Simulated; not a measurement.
# B, r2SCANh: a self-consistent calculation at fixed positions

Program: an electronic-structure code (development build), plane waves with its own PAW datasets. The system is an isolated atom, molecule or cluster in a periodic box.

## Input

Lengths are in Å, energies in eV and positions fractional. Keys for the starting density, mixing and convergence are left out.

```yaml
crystal:
  lattice:
    - [9.920937, 0.0, 0.0]
    - [0.0, 9.9695, 0.0]
    - [0.0, 0.0, 10.420201]
  atoms:
    - { symbol: B, position: [0.5, 0.5, 0.5], spin: 1.0 }
kpoints:
  mp_grid: { grid: [1, 1, 1], shift: [0, 0, 0] }
magnetization:
  spin_polarized: true
scf:
  occupations: { method: fermi_dirac }
hamiltonian:
  pseudopotentials: { kind: paw }
  xc: r2scanh
basis:
  ecutwfc: 500
```

## Result

- Free energy: -150.3801 eV per cell, -150.3801 eV per atom (its zero depends on the PAW datasets)
- Energy extrapolated to zero smearing: -150.3801 eV per cell
- Valence electrons: 3
- k-points at the start of the run: 1
- Spin: collinear
- Total spin moment of the cell: about 1.0 μB

Electrons near each atom are the smooth valence density's integral over a sphere (radii in Å: B 1.15). The spheres may overlap, only waves up to 11 Å⁻¹ are summed, and the values aren't ionic charges. The spin moments are the program's own, from other spheres that don't overlap.

| Atom | Electrons | Spin moment, μB |
|---|---|---|
| B 1 | 1.89 | 1.00 |

Long-wave Fourier components of the smooth valence density, as its integral over the cell times exp(-iG·r), in electrons:

| h k l | d, Å | Re | Im |
|---|---|---|---|
| 0 0 1 | 10.420 | -2.68 | 0.00 |
| 0 1 0 | 9.970 | -2.77 | 0.00 |
| 1 0 0 | 9.921 | -2.77 | 0.00 |
| 0 1 1 | 7.204 | 2.48 | 0.00 |
| 0 1 -1 | 7.204 | 2.48 | 0.00 |
| 1 0 1 | 7.185 | 2.48 | 0.00 |
| 1 0 -1 | 7.185 | 2.48 | 0.00 |
| 1 1 0 | 7.032 | 2.56 | 0.00 |
| 1 -1 0 | 7.032 | 2.56 | 0.00 |
| 1 1 1 | 5.829 | -2.30 | 0.00 |
| 1 1 -1 | 5.829 | -2.30 | 0.00 |
| 1 -1 1 | 5.829 | -2.30 | 0.00 |
| 1 -1 -1 | 5.829 | -2.30 | 0.00 |
| 0 0 2 | 5.210 | 1.92 | 0.00 |

This state isn't known to be the ground state.
